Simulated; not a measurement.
# Al2HgS4, a composed functional: a self-consistent calculation at fixed positions

Program: an electronic-structure code (development build), plane waves with its own PAW datasets. The cell is a known structure type with other elements put in, at an estimated volume, with no exact symmetry. It was generated, and needn't be a real material.

## Input

Lengths are in Å, energies in eV and positions fractional. Keys for the starting density, mixing and convergence are left out.

```yaml
crystal:
  lattice:
    - [0.02256695, 5.68257176, -0.07444915]
    - [5.56032552, 0.02256695, -0.12000952]
    - [2.90434971, 2.92260978, -5.21890625]
  atoms:
    - { symbol: Al, position: [0.784571, 0.267829, 0.48069] }
    - { symbol: Hg, position: [0.986366, 0.990573, 0.01825] }
    - { symbol: S, position: [0.437318, 0.386218, 0.725377] }
    - { symbol: S, position: [0.610315, 0.14752, 0.248671] }
    - { symbol: S, position: [0.836722, 0.852465, 0.711393] }
    - { symbol: S, position: [0.155904, 0.615905, 0.267156] }
    - { symbol: Al, position: [0.482126, 0.502738, 0.985888] }
kpoints:
  mp_grid: { grid: [4, 4, 4], shift: [0.0, 0.5, 0.5] }
magnetization:
  spin_polarized: false
scf:
  occupations: { method: fermi_dirac }
  lower_state_search: "off"
hamiltonian:
  pseudopotentials: { kind: paw }
  xc:
    exchange: { pbe: { weight: 1.0, kappa: 0.814, mu: 0.264 } }
    correlation: pbe
basis:
  ecutwfc: 420
```

## Result

- Free energy: -18620.9612 eV per cell, -2660.1373 eV per atom (its zero depends on the PAW datasets)
- Energy extrapolated to zero smearing: -18620.9612 eV per cell
- Valence electrons: 50
- k-points at the start of the run: 32
- Spin: not polarised

Electrons near each atom are the smooth valence density's integral over a sphere (radii in Å: Al 1.40, Hg 1.40, S 1.32). The spheres may overlap, only waves up to 11 Å⁻¹ are summed, and the values aren't ionic charges.

| Atom | Electrons |
|---|---|
| Al 1 | 2.40 |
| Hg 2 | 18.57 |
| S 3 | 5.48 |
| S 4 | 5.38 |
| S 5 | 5.47 |
| S 6 | 5.43 |
| Al 7 | 2.54 |

Long-wave Fourier components of the smooth valence density, as its integral over the cell times exp(-iG·r), in electrons:

| h k l | d, Å | Re | Im |
|---|---|---|---|
| 0 0 1 | 5.117 | 14.3 | -1.99 |
| 1 0 1 | 5.024 | 11.8 | -3.37 |
| 0 1 1 | 4.974 | 14.0 | -0.42 |
| 1 0 0 | 4.912 | 12.4 | 4.00 |
| 0 1 0 | 4.796 | 13.4 | -0.32 |
| 1 1 1 | 3.986 | 15.7 | -1.30 |
| 1 -1 0 | 3.958 | 14.9 | -0.12 |
| 1 1 2 | 3.224 | 15.1 | -11.8 |
| 1 -1 -1 | 3.150 | 12.4 | -9.44 |
| 1 -1 1 | 3.112 | 13.7 | 9.80 |
| 1 1 0 | 3.071 | 14.3 | 12.3 |
| 0 1 2 | 2.965 | 12.8 | -2.89 |
| 1 0 2 | 2.959 | 14.7 | -1.71 |
| 1 0 -1 | 2.891 | 12.9 | 2.58 |

This state isn't known to be the ground state.
